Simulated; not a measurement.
# Br6Y4N2, PBE: a self-consistent calculation at fixed positions

Program: an electronic-structure code (development build), plane waves with its own PAW datasets. The cell is a known structure type with other elements put in, then strained and with its atoms displaced. It was generated, and needn't be a real material.

## Input

Lengths are in Å, energies in eV and positions fractional. Keys for the starting density, mixing and convergence are left out.

```yaml
crystal:
  lattice:
    - [-0.005841, 3.967106, -0.005787]
    - [8.080989, -1.995101, 0.121799]
    - [-3.102258, 2.001203, -9.111834]
  atoms:
    - { symbol: Br, position: [0.773242, 0.655354, 0.115894] }
    - { symbol: Br, position: [0.228187, 0.33798, 0.880466] }
    - { symbol: Br, position: [0.959827, 0.635416, 0.734889] }
    - { symbol: Br, position: [0.058376, 0.36046, 0.268137] }
    - { symbol: Br, position: [0.664221, 0.815335, 0.486103] }
    - { symbol: Br, position: [0.325955, 0.177179, 0.50853] }
    - { symbol: "Y", position: [0.126664, 0.970716, 0.70599] }
    - { symbol: "Y", position: [0.874062, 0.018183, 0.287156] }
    - { symbol: "N", position: [0.57418, 0.99, 0.835867] }
    - { symbol: "N", position: [0.426174, 0.006622, 0.164239] }
    - { symbol: "Y", position: [0.42365, 0.775931, 0.949411] }
    - { symbol: "Y", position: [0.59389, 0.227377, 0.047681] }
kpoints:
  mp_grid: { grid: [5, 3, 2], shift: [0.5, 0.0, 0.0] }
magnetization:
  spin_polarized: false
scf:
  occupations: { method: fermi_dirac }
  lower_state_search: "off"
hamiltonian:
  pseudopotentials: { kind: paw }
  xc: pbe
basis:
  ecutwfc: 420
```

## Result

- Free energy: -32883.1355 eV per cell, -2740.2613 eV per atom (its zero depends on the PAW datasets)
- Energy extrapolated to zero smearing: -32883.1355 eV per cell
- Valence electrons: 96
- k-points at the start of the run: 16
- Spin: not polarised

Electrons near each atom are the smooth valence density's integral over a sphere (radii in Å: Br 1.40, Y 1.40, N 1.02). The spheres may overlap, only waves up to 11 Å⁻¹ are summed, and the values aren't ionic charges.

| Atom | Electrons |
|---|---|
| Br 1 | 6.19 |
| Br 2 | 6.19 |
| Br 3 | 6.19 |
| Br 4 | 6.18 |
| Br 5 | 6.19 |
| Br 6 | 6.19 |
| Y 7 | 8.93 |
| Y 8 | 8.96 |
| N 9 | 4.83 |
| N 10 | 4.84 |
| Y 11 | 8.98 |
| Y 12 | 8.94 |

Long-wave Fourier components of the smooth valence density, as its integral over the cell times exp(-iG·r), in electrons:

| h k l | d, Å | Re | Im |
|---|---|---|---|
| 0 0 1 | 9.062 | 14.1 | -0.04 |
| 0 1 0 | 7.609 | 21.9 | 0.60 |
| 0 1 -1 | 7.124 | 4.19 | -0.04 |
| 0 1 1 | 5.051 | -13.5 | -0.41 |
| 0 1 -2 | 4.638 | -6.17 | -0.12 |
| 0 0 2 | 4.531 | -4.07 | 0.18 |
| 0 2 -1 | 4.024 | -6.05 | 0.44 |
| 1 -1 1 | 3.826 | -5.75 | -0.38 |
| 1 0 0 | 3.818 | -4.78 | 0.04 |
| 0 2 0 | 3.805 | -1.60 | 0.90 |
| 1 0 1 | 3.693 | -1.79 | 0.97 |
| 1 -1 0 | 3.692 | -0.31 | 0.28 |
| 0 2 -2 | 3.562 | -17.6 | 0.09 |
| 0 1 2 | 3.421 | -5.68 | -0.49 |

This state isn't known to be the ground state.
